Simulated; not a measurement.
# F2Ni2Br2, HSE06: a self-consistent calculation at fixed positions

Program: an electronic-structure code (development build), plane waves with its own PAW datasets. The cell is a known structure type with other elements put in, at an estimated volume. It was generated, and needn't be a real material.

## Input

Lengths are in Å, energies in eV and positions fractional. Keys for the starting density, mixing and convergence are left out.

```yaml
crystal:
  lattice:
    - [3.54976832, 0.0, 0.0]
    - [0.0, 3.16577327, 0.0]
    - [0.0, 0.0, 7.58260051]
  atoms:
    - { symbol: F, position: [0.0, 0.5, 0.113], spin: 0.0 }
    - { symbol: F, position: [0.5, 0.0, 0.887], spin: 0.0 }
    - { symbol: Ni, position: [0.0, 0.0, 0.98], spin: 2.0 }
    - { symbol: Ni, position: [0.5, 0.5, 0.02], spin: -2.0 }
    - { symbol: Br, position: [0.0, 0.0, 0.336], spin: 0.0 }
    - { symbol: Br, position: [0.5, 0.5, 0.664], spin: 0.0 }
kpoints:
  mp_grid: { grid: [5, 6, 3], shift: [0, 0, 0] }
magnetization:
  spin_polarized: true
scf:
  occupations: { method: fermi_dirac }
hamiltonian:
  pseudopotentials: { kind: paw }
  xc: hse06
total_charge: -2
basis:
  ecutwfc: 420
```

## Result

- Free energy: -18835.3884 eV per cell, -3139.2314 eV per atom (its zero depends on the PAW datasets)
- Energy extrapolated to zero smearing: -18835.3879 eV per cell
- Valence electrons: 66
- k-points at the start of the run: 24
- Spin: collinear
- Total spin moment of the cell: about 2.0 μB

Electrons near each atom are the smooth valence density's integral over a sphere (radii in Å: F 0.96, Ni 1.38, Br 1.40). The spheres may overlap, only waves up to 11 Å⁻¹ are summed, and the values aren't ionic charges. The spin moments are the program's own, from other spheres that don't overlap.

| Atom | Electrons | Spin moment, μB |
|---|---|---|
| F 1 | 6.99 | 0.07 |
| F 2 | 6.99 | 0.07 |
| Ni 3 | 18.80 | 0.87 |
| Ni 4 | 18.80 | 0.87 |
| Br 5 | 6.46 | 0.01 |
| Br 6 | 6.46 | 0.01 |

Long-wave Fourier components of the smooth valence density, as its integral over the cell times exp(-iG·r), in electrons:

| h k l | d, Å | Re | Im |
|---|---|---|---|
| 0 0 1 | 7.583 | 37.6 | 0.00 |
| 0 0 2 | 3.791 | 26.8 | 0.00 |
| 1 0 1 | 3.215 | 0.00 | -9.47 |
| 1 0 -1 | 3.215 | 0.00 | 9.47 |
| 0 1 1 | 2.921 | 0.00 | 5.41 |
| 0 1 -1 | 2.921 | 0.00 | -5.41 |
| 1 0 2 | 2.591 | 0.00 | 0.25 |
| 1 0 -2 | 2.591 | 0.00 | -0.25 |
| 0 0 3 | 2.527 | 22.1 | 0.00 |
| 0 1 2 | 2.430 | 0.00 | 18.5 |
| 0 1 -2 | 2.430 | 0.00 | -18.5 |
| 1 1 0 | 2.363 | 18.1 | 0.00 |
| 1 -1 0 | 2.363 | 18.1 | 0.00 |
| 1 1 1 | 2.256 | 15.1 | 0.00 |

This state isn't known to be the ground state.
